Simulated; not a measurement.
# Cd4Cu2Cs2, a composed functional: a self-consistent calculation at fixed positions

Program: an electronic-structure code (development build), plane waves with its own PAW datasets. The cell is a known structure type with other elements put in, then strained and with its atoms displaced. It was generated, and needn't be a real material.

## Input

Lengths are in Å, energies in eV and positions fractional. Keys for the starting density, mixing and convergence are left out.

```yaml
crystal:
  lattice:
    - [3.790428, 5.698909, 0.030559]
    - [3.796174, -5.702735, -0.033977]
    - [0.002153, -0.02707, -4.737534]
  atoms:
    - { symbol: Cd, position: [0.628481, 0.82105, 0.758627] }
    - { symbol: Cd, position: [0.377331, 0.175326, 0.233413] }
    - { symbol: Cd, position: [0.816934, 0.618989, 0.225877] }
    - { symbol: Cd, position: [0.179529, 0.388852, 0.749531] }
    - { symbol: Cu, position: [0.677972, 0.327061, 0.748639] }
    - { symbol: Cu, position: [0.333037, 0.68935, 0.247592] }
    - { symbol: Cs, position: [0.153205, 0.875161, 0.755825] }
    - { symbol: Cs, position: [0.868603, 0.1367, 0.230325] }
kpoints:
  mp_grid: { grid: [3, 3, 4], shift: [0.5, 0.0, 0.5] }
magnetization:
  spin_polarized: false
scf:
  occupations: { method: fermi_dirac }
  lower_state_search: "off"
hamiltonian:
  pseudopotentials: { kind: paw }
  xc: { exchange: { rpw86: 0.36, slater: 0.64 }, correlation: lda }
basis:
  ecutwfc: 420
```

## Result

- Free energy: -57229.6782 eV per cell, -7153.7098 eV per atom (its zero depends on the PAW datasets)
- Energy extrapolated to zero smearing: -57229.6383 eV per cell
- Valence electrons: 136
- k-points at the start of the run: 18
- Spin: not polarised

Electrons near each atom are the smooth valence density's integral over a sphere (radii in Å: Cd 1.40, Cu 1.40, Cs 1.40). The spheres may overlap, only waves up to 11 Å⁻¹ are summed, and the values aren't ionic charges.

| Atom | Electrons |
|---|---|
| Cd 1 | 18.75 |
| Cd 2 | 18.77 |
| Cd 3 | 18.73 |
| Cd 4 | 18.75 |
| Cu 5 | 18.23 |
| Cu 6 | 18.24 |
| Cs 7 | 6.81 |
| Cs 8 | 6.79 |

Long-wave Fourier components of the smooth valence density, as its integral over the cell times exp(-iG·r), in electrons:

| h k l | d, Å | Re | Im |
|---|---|---|---|
| 0 1 0 | 6.319 | -16.8 | 1.28 |
| 1 0 0 | 6.313 | -18.5 | 0.63 |
| 1 -1 0 | 5.700 | -1.51 | -0.28 |
| 0 0 1 | 4.737 | 6.13 | 0.29 |
| 0 1 1 | 3.803 | 15.2 | -1.18 |
| 1 0 -1 | 3.799 | 15.1 | 0.31 |
| 1 1 0 | 3.793 | -17.0 | -3.07 |
| 1 0 1 | 3.779 | -15.9 | 2.85 |
| 0 1 -1 | 3.778 | -15.6 | 3.14 |
| 1 -1 -1 | 3.664 | 25.3 | -2.34 |
| 1 -1 1 | 3.623 | -22.5 | -2.23 |
| 1 -2 0 | 3.399 | 27.9 | -0.65 |
| 2 -1 0 | 3.397 | 26.5 | 2.69 |
| 0 2 0 | 3.159 | -33.3 | 1.49 |

This state isn't known to be the ground state.
